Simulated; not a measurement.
# Co2Se2, LDA: a self-consistent calculation at fixed positions

Program: an electronic-structure code (development build), plane waves with its own PAW datasets. The cell is a known structure type with other elements put in, at an estimated volume. It was generated, and needn't be a real material.

## Input

Lengths are in Å, energies in eV and positions fractional. Keys for the starting density, mixing and convergence are left out.

```yaml
crystal:
  lattice:
    - [2.8579086, 2.8579086, 0.0]
    - [-2.8579086, 2.8579086, 0.0]
    - [0.0, 0.0, 5.7158172]
  symmetry: { detect: false, time_reversal: true }
  atoms:
    - { symbol: Co, position: [0.0, 0.0, 0.0], spin: 3.0 }
    - { symbol: Co, position: [0.5, 0.5, 0.5], spin: 3.0 }
    - { symbol: Se, position: [0.5, 0.0, 0.25] }
    - { symbol: Se, position: [0.0, 0.5, 0.75] }
kpoints:
  mp_grid: { grid: [5, 5, 3], shift: [0.5, 0.5, 0.0] }
magnetization:
  spin_polarized: true
scf:
  occupations: { method: fermi_dirac }
hamiltonian:
  pseudopotentials: { kind: paw }
  xc: lda
basis:
  ecutwfc: 420
```

## Result

- Free energy: -20890.8242 eV per cell, -5222.7060 eV per atom (its zero depends on the PAW datasets)
- Energy extrapolated to zero smearing: -20890.7202 eV per cell
- Valence electrons: 66
- k-points at the start of the run: 38
- Spin: collinear
- Total spin moment of the cell: about 0.0 μB

Electrons near each atom are the smooth valence density's integral over a sphere (radii in Å: Co 1.39, Se 1.40). The spheres may overlap, only waves up to 11 Å⁻¹ are summed, and the values aren't ionic charges. The spin moments are the program's own, from other spheres that don't overlap.

| Atom | Electrons | Spin moment, μB |
|---|---|---|
| Co 1 | 16.31 | 1.77 |
| Co 2 | 16.31 | -1.77 |
| Se 3 | 15.00 | 0.00 |
| Se 4 | 15.00 | 0.00 |

Long-wave Fourier components of the smooth valence density, as the integral over the cell of the density times exp(-iG·r), in electrons:

| h k l | d, Å | Re | Im |
|---|---|---|---|
| 0 1 1 | 3.300 | 26.2 | -23.0 |
| 0 1 -1 | 3.300 | 26.2 | 23.0 |
| 1 0 1 | 3.300 | 26.2 | 23.0 |
| 1 0 -1 | 3.300 | 26.2 | -23.0 |
| 0 0 2 | 2.858 | 3.42 | 0.00 |
| 1 1 0 | 2.858 | 3.45 | 0.00 |
| 1 -1 0 | 2.858 | 3.45 | 0.00 |
| 0 2 0 | 2.021 | 35.1 | 0.00 |
| 1 1 2 | 2.021 | 35.0 | 0.00 |
| 1 1 -2 | 2.021 | 35.0 | 0.00 |
| 1 -1 2 | 2.021 | 35.0 | 0.00 |
| 1 -1 -2 | 2.021 | 35.0 | 0.00 |
| 2 0 0 | 2.021 | 35.1 | 0.00 |
| 0 1 3 | 1.723 | 16.6 | 13.2 |

This state isn't known to be the ground state.
